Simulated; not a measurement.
# ScRu4O8, r2SCAN: a self-consistent calculation at fixed positions

Program: an electronic-structure code (development build), plane waves with its own PAW datasets. The cell is a known structure type with other elements put in, at an estimated volume. It was generated, and needn't be a real material.

## Input

Lengths are in Å, energies in eV and positions fractional. Keys for the starting density, mixing and convergence are left out.

```yaml
crystal:
  lattice:
    - [0.0, 0.0, 3.012419]
    - [4.805753, -4.805753, 1.506209]
    - [4.805753, 4.805753, -1.506209]
  atoms:
    - { symbol: Sc, position: [0.5, 0.0, 0.0] }
    - { symbol: Ru, position: [0.1664, 0.18473, 0.51753] }
    - { symbol: Ru, position: [0.35113, 0.48247, 0.18472] }
    - { symbol: Ru, position: [0.8336, 0.81527, 0.48247] }
    - { symbol: Ru, position: [0.64887, 0.51753, 0.81528] }
    - { symbol: O, position: [0.5451, 0.2951, 0.3853] }
    - { symbol: O, position: [0.8402, 0.6147, 0.2951] }
    - { symbol: O, position: [0.4549, 0.7049, 0.6147] }
    - { symbol: O, position: [0.1598, 0.3853, 0.7049] }
    - { symbol: O, position: [0.7968, 0.0516, 0.6452] }
    - { symbol: O, position: [0.8484, 0.3548, 0.0516] }
    - { symbol: O, position: [0.2032, 0.9484, 0.3548] }
    - { symbol: O, position: [0.1516, 0.6452, 0.9484] }
kpoints:
  mp_grid: { grid: [6, 3, 3], shift: [0.0, 0.5, 0.5] }
magnetization:
  spin_polarized: false
scf:
  occupations: { method: fermi_dirac }
  lower_state_search: "off"
hamiltonian:
  pseudopotentials: { kind: paw }
  xc: r2scan
basis:
  ecutwfc: 500
```

## Result

- Free energy: -30244.6875 eV per cell, -2326.5144 eV per atom (its zero depends on the PAW datasets)
- Energy extrapolated to zero smearing: -30244.5633 eV per cell
- Valence electrons: 123
- k-points at the start of the run: 28
- Spin: not polarised

Electrons near each atom are the smooth valence density's integral over a sphere (radii in Å: Sc 1.40, Ru 1.40, O 0.95). The spheres may overlap, only waves up to 11 Å⁻¹ are summed, and the values aren't ionic charges.

| Atom | Electrons |
|---|---|
| Sc 1 | 9.17 |
| Ru 2 | 16.43 |
| Ru 3 | 16.43 |
| Ru 4 | 16.43 |
| Ru 5 | 16.43 |
| O 6 | 5.90 |
| O 7 | 5.90 |
| O 8 | 5.90 |
| O 9 | 5.90 |
| O 10 | 5.85 |
| O 11 | 5.85 |
| O 12 | 5.85 |
| O 13 | 5.85 |

Long-wave Fourier components of the smooth valence density, as its integral over the cell times exp(-iG·r), in electrons:

| h k l | d, Å | Re | Im |
|---|---|---|---|
| 0 0 1 | 6.796 | -15.4 | 0.00 |
| 0 1 0 | 6.796 | -15.4 | 0.00 |
| 0 1 1 | 4.806 | -19.8 | 0.00 |
| 0 1 -1 | 4.806 | -19.8 | 0.00 |
| 0 0 2 | 3.398 | 11.5 | 0.00 |
| 0 2 0 | 3.398 | 11.5 | 0.00 |
| 0 1 2 | 3.039 | 18.6 | 0.00 |
| 0 2 1 | 3.039 | 33.0 | 0.00 |
| 0 2 -1 | 3.039 | 18.6 | 0.00 |
| 0 1 -2 | 3.039 | 33.0 | 0.00 |
| 1 1 -1 | 2.874 | -3.52 | 0.00 |
| 1 0 0 | 2.874 | -3.52 | 0.00 |
| 1 0 -1 | 2.874 | -3.52 | 0.00 |
| 1 1 0 | 2.874 | -3.52 | 0.00 |

This state isn't known to be the ground state.
